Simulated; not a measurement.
# Er4Te4, PBE: a self-consistent calculation at fixed positions

Program: an electronic-structure code (development build), plane waves with its own PAW datasets. The cell is strained, with displaced atoms. It was generated, and needn't be a real material.

## Input

Lengths are in Å, energies in eV and positions fractional. Keys for the starting density, mixing and convergence are left out.

```yaml
crystal:
  lattice:
    - [-6.16966, 0.029181, -0.009456]
    - [0.009456, 0.00447, 6.104377]
    - [3.060377, 6.116963, 3.061386]
  atoms:
    - { symbol: Er, position: [0.003766, 0.007526, 0.005823] }
    - { symbol: Er, position: [0.525128, 0.509641, 0.990479] }
    - { symbol: Er, position: [0.73903, 0.741735, 0.50746] }
    - { symbol: Er, position: [0.237595, 0.274805, 0.487491] }
    - { symbol: Te, position: [0.73443, 0.264328, 0.501447] }
    - { symbol: Te, position: [0.247391, 0.787218, 0.486387] }
    - { symbol: Te, position: [0.010957, 0.498833, 0.991861] }
    - { symbol: Te, position: [0.470588, 0.010774, 0.968279] }
kpoints:
  mp_grid: { grid: [3, 4, 3], shift: [0.0, 0.0, 0.5] }
magnetization:
  spin_polarized: false
scf:
  occupations: { method: fermi_dirac }
  lower_state_search: "off"
hamiltonian:
  pseudopotentials: { kind: paw }
  xc: pbe
basis:
  ecutwfc: 420
```

## Result

- Free energy: -76276.4785 eV per cell, -9534.5598 eV per atom (its zero depends on the PAW datasets)
- Energy extrapolated to zero smearing: -76275.3758 eV per cell
- Valence electrons: 152
- k-points at the start of the run: 19
- Spin: not polarised

Electrons near each atom are the smooth valence density's integral over a sphere (radii in Å: Er 1.40, Te 1.40). The spheres may overlap, only waves up to 11 Å⁻¹ are summed, and the values aren't ionic charges.

| Atom | Electrons |
|---|---|
| Er 1 | 20.06 |
| Er 2 | 20.03 |
| Er 3 | 20.05 |
| Er 4 | 20.07 |
| Te 5 | 14.31 |
| Te 6 | 14.33 |
| Te 7 | 14.34 |
| Te 8 | 14.31 |

Long-wave Fourier components of the smooth valence density, as its integral over the cell times exp(-iG·r), in electrons:

| h k l | d, Å | Re | Im |
|---|---|---|---|
| 0 0 1 | 6.129 | -0.21 | 2.24 |
| 1 0 0 | 5.532 | -0.51 | -0.92 |
| 1 0 -1 | 5.490 | 4.93 | 3.10 |
| 0 1 1 | 5.468 | 0.76 | -0.56 |
| 0 1 0 | 5.461 | -2.03 | -0.88 |
| 1 -1 -1 | 4.346 | -0.29 | -0.24 |
| 1 1 0 | 4.333 | -0.47 | -9.05 |
| 1 -1 0 | 3.555 | 21.4 | -3.79 |
| 1 1 1 | 3.551 | 21.3 | -4.90 |
| 1 -1 -2 | 3.536 | 21.0 | 1.53 |
| 1 1 -1 | 3.525 | 20.6 | 0.35 |
| 1 0 1 | 3.422 | -1.44 | -3.74 |
| 0 1 2 | 3.398 | -0.38 | -0.55 |
| 0 1 -1 | 3.393 | 2.53 | -0.43 |

This state isn't known to be the ground state.
